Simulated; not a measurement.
# SrF2, a composed functional: a self-consistent calculation at fixed positions

Program: an electronic-structure code (development build), plane waves with its own PAW datasets. The cell is a known structure type with other elements put in, at an estimated volume. It was generated, and needn't be a real material.

## Input

Lengths are in Å, energies in eV and positions fractional. Keys for the starting density, mixing and convergence are left out.

```yaml
crystal:
  lattice:
    - [0.0, 2.864102, 2.864102]
    - [2.864102, 0.0, 2.864102]
    - [2.864102, 2.864102, 0.0]
  atoms:
    - { symbol: Sr, position: [0.0, 0.0, 0.0] }
    - { symbol: F, position: [0.25, 0.25, 0.25] }
    - { symbol: F, position: [0.75, 0.75, 0.75] }
kpoints:
  mp_grid: { grid: [5, 5, 5], shift: [0.0, 0.0, 0.0] }
magnetization:
  spin_polarized: false
scf:
  occupations: { method: fermi_dirac }
  lower_state_search: "off"
hamiltonian:
  pseudopotentials: { kind: paw }
  xc: { exchange: r2scan, correlation: pbesol }
basis:
  ecutwfc: 500
```

## Result

- Free energy: -5191.4463 eV per cell, -1730.4821 eV per atom (its zero depends on the PAW datasets)
- Energy extrapolated to zero smearing: -5191.4463 eV per cell
- Valence electrons: 24
- k-points at the start of the run: 10
- Spin: not polarised

Electrons near each atom are the smooth valence density's integral over a sphere (radii in Å: Sr 1.40, F 0.96). The spheres may overlap, only waves up to 11 Å⁻¹ are summed, and the values aren't ionic charges.

| Atom | Electrons |
|---|---|
| Sr 1 | 8.06 |
| F 2 | 6.78 |
| F 3 | 6.78 |

Long-wave Fourier components of the smooth valence density, as its integral over the cell times exp(-iG·r), in electrons:

| h k l | d, Å | Re | Im |
|---|---|---|---|
| 0 0 1 | 3.307 | 5.24 | 0.00 |
| 0 1 0 | 3.307 | 5.24 | 0.00 |
| 1 0 0 | 3.307 | 5.24 | 0.00 |
| 1 1 1 | 3.307 | 5.24 | 0.00 |
| 0 1 1 | 2.864 | -6.49 | 0.00 |
| 1 0 1 | 2.864 | -6.49 | 0.00 |
| 1 1 0 | 2.864 | -6.49 | 0.00 |
| 0 1 -1 | 2.025 | 10.6 | 0.00 |
| 1 0 -1 | 2.025 | 10.6 | 0.00 |
| 1 1 2 | 2.025 | 10.6 | 0.00 |
| 1 2 1 | 2.025 | 10.6 | 0.00 |
| 1 -1 0 | 2.025 | 10.6 | 0.00 |
| 2 1 1 | 2.025 | 10.6 | 0.00 |
| 0 1 2 | 1.727 | 1.49 | 0.00 |

This state isn't known to be the ground state.
